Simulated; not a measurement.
# Tb2, r2SCAN: a self-consistent calculation at fixed positions

Program: an electronic-structure code (development build), plane waves with its own PAW datasets. The cell matches entry 9010992 of the Crystallography Open Database, at 0.986 times its volume per atom.

## Input

Lengths are in Å, energies in eV and positions fractional. Keys for the starting density, mixing and convergence are left out.

```yaml
crystal:
  lattice:
    - [3.583959, 0.0, 0.0]
    - [-1.79198, 3.103802, 0.0]
    - [0.0, 0.0, 5.666657]
  atoms:
    - { symbol: Tb, position: [0.33333, 0.66667, 0.25] }
    - { symbol: Tb, position: [0.66666, 0.33333, 0.75] }
kpoints:
  mp_grid: { grid: [6, 6, 3], shift: [0.0, 0.0, 0.5] }
magnetization:
  spin_polarized: false
scf:
  occupations: { method: cold, width: 0.0959 }
hamiltonian:
  pseudopotentials: { kind: paw }
  xc: r2scan
basis:
  ecutwfc: 500
```

## Result

- Free energy: -19902.2345 eV per cell, -9951.1172 eV per atom (its zero depends on the PAW datasets)
- Energy extrapolated to zero smearing: -19902.2269 eV per cell
- Valence electrons: 38
- k-points at the start of the run: 56 (the crystal's symmetry wasn't imposed)
- Spin: not polarised

Electrons near each atom are the smooth valence density's integral over a sphere (radii in Å: Tb 1.40). The spheres may overlap, only waves up to 11 Å⁻¹ are summed, and the values aren't ionic charges.

| Atom | Electrons |
|---|---|
| Tb 1 | 16.82 |
| Tb 2 | 16.82 |

Long-wave Fourier components of the smooth valence density, as its integral over the cell times exp(-iG·r), in electrons:

| h k l | d, Å | Re | Im |
|---|---|---|---|
| 0 1 0 | 3.104 | -11.8 | 0.00 |
| 1 -1 0 | 3.104 | -11.8 | 0.00 |
| 1 0 0 | 3.104 | -11.8 | 0.00 |
| 0 0 2 | 2.833 | -22.0 | 0.00 |
| 0 1 1 | 2.722 | 18.5 | 0.00 |
| 0 1 -1 | 2.722 | -18.5 | 0.00 |
| 1 -1 1 | 2.722 | 18.5 | 0.00 |
| 1 -1 -1 | 2.722 | -18.5 | 0.00 |
| 1 0 1 | 2.722 | -18.5 | 0.00 |
| 1 0 -1 | 2.722 | 18.5 | 0.00 |
| 0 1 2 | 2.093 | 8.26 | 0.00 |
| 0 1 -2 | 2.093 | 8.26 | 0.00 |
| 1 -1 2 | 2.093 | 8.27 | 0.00 |
| 1 -1 -2 | 2.093 | 8.26 | 0.00 |

This state isn't known to be the ground state.
